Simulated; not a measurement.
# ZnBr6Sb, HSE06: a self-consistent calculation at fixed positions

Program: an electronic-structure code (development build), plane waves with its own PAW datasets. The cell is a known structure type with other elements put in, at an estimated volume. It was generated, and needn't be a real material.

## Input

Lengths are in Å, energies in eV and positions fractional. Keys for the starting density, mixing and convergence are left out.

```yaml
crystal:
  lattice:
    - [6.787674, 0.0, 0.0]
    - [-3.393837, 5.8783, 0.0]
    - [-3.393837, 1.959433, 5.986492]
  atoms:
    - { symbol: Zn, position: [0.5, 0.5, 0.5] }
    - { symbol: Br, position: [0.421, 0.981, 0.249] }
    - { symbol: Br, position: [0.019, 0.191, 0.249] }
    - { symbol: Br, position: [0.809, 0.579, 0.249] }
    - { symbol: Br, position: [0.579, 0.019, 0.751] }
    - { symbol: Br, position: [0.981, 0.809, 0.751] }
    - { symbol: Br, position: [0.191, 0.421, 0.751] }
    - { symbol: Sb, position: [0.0, 0.0, 0.0] }
kpoints:
  mp_grid: { grid: [2, 2, 2], shift: [0, 0, 0] }
magnetization:
  spin_polarized: false
scf:
  occupations: { method: gaussian, width: 0.1625 }
hamiltonian:
  pseudopotentials: { kind: paw }
  xc: hse06
basis:
  ecutwfc: 420
```

## Result

The hybrid ran on the mesh above. Its free energy and density were then corrected to a 3×3×3 mesh, by adding the change that a PBE run showed between the two meshes.

- Free energy: -26519.8776 eV per cell, -3314.9847 eV per atom (its zero depends on the PAW datasets)
- Valence electrons: 69
- k-points at the start of the run: 4
- Spin: not polarised

Electrons near each atom are the smooth valence density's integral over a sphere (radii in Å: Zn 1.40, Br 1.40, Sb 1.40). The spheres may overlap, only waves up to 11 Å⁻¹ are summed, and the values aren't ionic charges.

| Atom | Electrons |
|---|---|
| Zn 1 | 10.47 |
| Br 2 | 6.08 |
| Br 3 | 6.08 |
| Br 4 | 6.08 |
| Br 5 | 6.08 |
| Br 6 | 6.08 |
| Br 7 | 6.08 |
| Sb 8 | 13.06 |

Long-wave Fourier components of the smooth valence density, as its integral over the cell times exp(-iG·r), in electrons:

| h k l | d, Å | Re | Im |
|---|---|---|---|
| 0 0 1 | 5.987 | 2.33 | 0.00 |
| 0 1 0 | 5.587 | 7.09 | 0.00 |
| 1 0 0 | 5.587 | 7.09 | 0.00 |
| 1 -1 -1 | 5.587 | 7.09 | 0.00 |
| 1 0 -1 | 4.918 | 18.3 | 0.00 |
| 1 -1 0 | 4.918 | 18.3 | 0.00 |
| 0 1 1 | 4.918 | 18.3 | 0.00 |
| 0 1 -1 | 3.568 | 21.2 | 0.00 |
| 1 -1 -2 | 3.568 | 21.2 | 0.00 |
| 1 0 1 | 3.568 | 21.2 | 0.00 |
| 1 1 0 | 3.394 | 9.06 | 0.00 |
| 1 -2 -1 | 3.394 | 9.06 | 0.00 |
| 2 -1 -1 | 3.394 | 9.06 | 0.00 |
| 0 1 2 | 3.065 | -2.52 | 0.00 |

This state isn't known to be the ground state.
